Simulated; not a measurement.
# S12Pb4, r2SCAN: a self-consistent calculation at fixed positions

Program: an electronic-structure code (development build), plane waves with its own PAW datasets. The cell is a known structure type with other elements put in, then strained and with its atoms displaced. It was generated, and needn't be a real material.

## Input

Lengths are in Å, energies in eV and positions fractional. Keys for the starting density, mixing and convergence are left out.

```yaml
crystal:
  lattice:
    - [6.495048, 0.037196, 0.008916]
    - [0.051555, 9.022994, 0.012398]
    - [-1.398409, 0.001519, 6.952446]
  atoms:
    - { symbol: S, position: [0.432016, 0.253263, 0.275971] }
    - { symbol: S, position: [0.067767, 0.743415, 0.678295] }
    - { symbol: S, position: [0.556926, 0.732551, 0.677462] }
    - { symbol: S, position: [0.932831, 0.250149, 0.290204] }
    - { symbol: Pb, position: [0.136256, 0.159954, 0.095708] }
    - { symbol: Pb, position: [0.373237, 0.65097, 0.876971] }
    - { symbol: Pb, position: [0.856093, 0.840549, 0.900098] }
    - { symbol: Pb, position: [0.637282, 0.344548, 0.105471] }
    - { symbol: S, position: [0.293351, 0.434511, 0.80882] }
    - { symbol: S, position: [0.188325, 0.919851, 0.213162] }
    - { symbol: S, position: [0.737687, 0.561318, 0.18575] }
    - { symbol: S, position: [0.792545, 0.055512, 0.801165] }
    - { symbol: S, position: [0.192455, 0.580964, 0.365451] }
    - { symbol: S, position: [0.269904, 0.073883, 0.667797] }
    - { symbol: S, position: [0.779929, 0.440679, 0.647161] }
    - { symbol: S, position: [0.723726, 0.93207, 0.348437] }
kpoints:
  mp_grid: { grid: [3, 2, 3], shift: [0.5, 0.5, 0.5] }
magnetization:
  spin_polarized: false
scf:
  occupations: { method: fermi_dirac }
  lower_state_search: "off"
hamiltonian:
  pseudopotentials: { kind: paw }
  xc: r2scan
basis:
  ecutwfc: 500
```

## Result

- Free energy: -58530.8332 eV per cell, -3658.1771 eV per atom (its zero depends on the PAW datasets)
- Energy extrapolated to zero smearing: -58530.5356 eV per cell
- Valence electrons: 128
- k-points at the start of the run: 9
- Spin: not polarised

Electrons near each atom are the smooth valence density's integral over a sphere (radii in Å: S 1.32, Pb 1.40). The spheres may overlap, only waves up to 11 Å⁻¹ are summed, and the values aren't ionic charges.

| Atom | Electrons |
|---|---|
| S 1 | 5.68 |
| S 2 | 5.29 |
| S 3 | 5.47 |
| S 4 | 5.56 |
| Pb 5 | 12.43 |
| Pb 6 | 12.74 |
| Pb 7 | 12.44 |
| Pb 8 | 12.73 |
| S 9 | 5.54 |
| S 10 | 5.19 |
| S 11 | 5.43 |
| S 12 | 5.50 |
| S 13 | 4.81 |
| S 14 | 4.80 |
| S 15 | 4.81 |
| S 16 | 4.79 |

Long-wave Fourier components of the smooth valence density, as its integral over the cell times exp(-iG·r), in electrons:

| h k l | d, Å | Re | Im |
|---|---|---|---|
| 0 1 0 | 9.023 | -1.93 | 0.84 |
| 0 0 1 | 6.954 | 25.9 | 0.93 |
| 1 0 0 | 6.369 | 1.70 | 1.11 |
| 0 1 1 | 5.515 | -26.4 | -4.78 |
| 0 1 -1 | 5.501 | 27.1 | -2.42 |
| 1 0 -1 | 5.235 | -2.55 | 4.24 |
| 1 1 0 | 5.232 | 16.2 | 0.33 |
| 1 -1 0 | 5.175 | 17.7 | -0.54 |
| 1 1 -1 | 4.543 | 22.4 | -0.91 |
| 1 -1 -1 | 4.513 | 31.2 | -2.84 |
| 0 2 0 | 4.511 | -10.1 | -1.13 |
| 1 0 1 | 4.296 | 1.13 | -1.19 |
| 1 1 1 | 3.894 | 1.57 | 0.48 |
| 1 -1 1 | 3.865 | 2.03 | 1.68 |

This state isn't known to be the ground state.
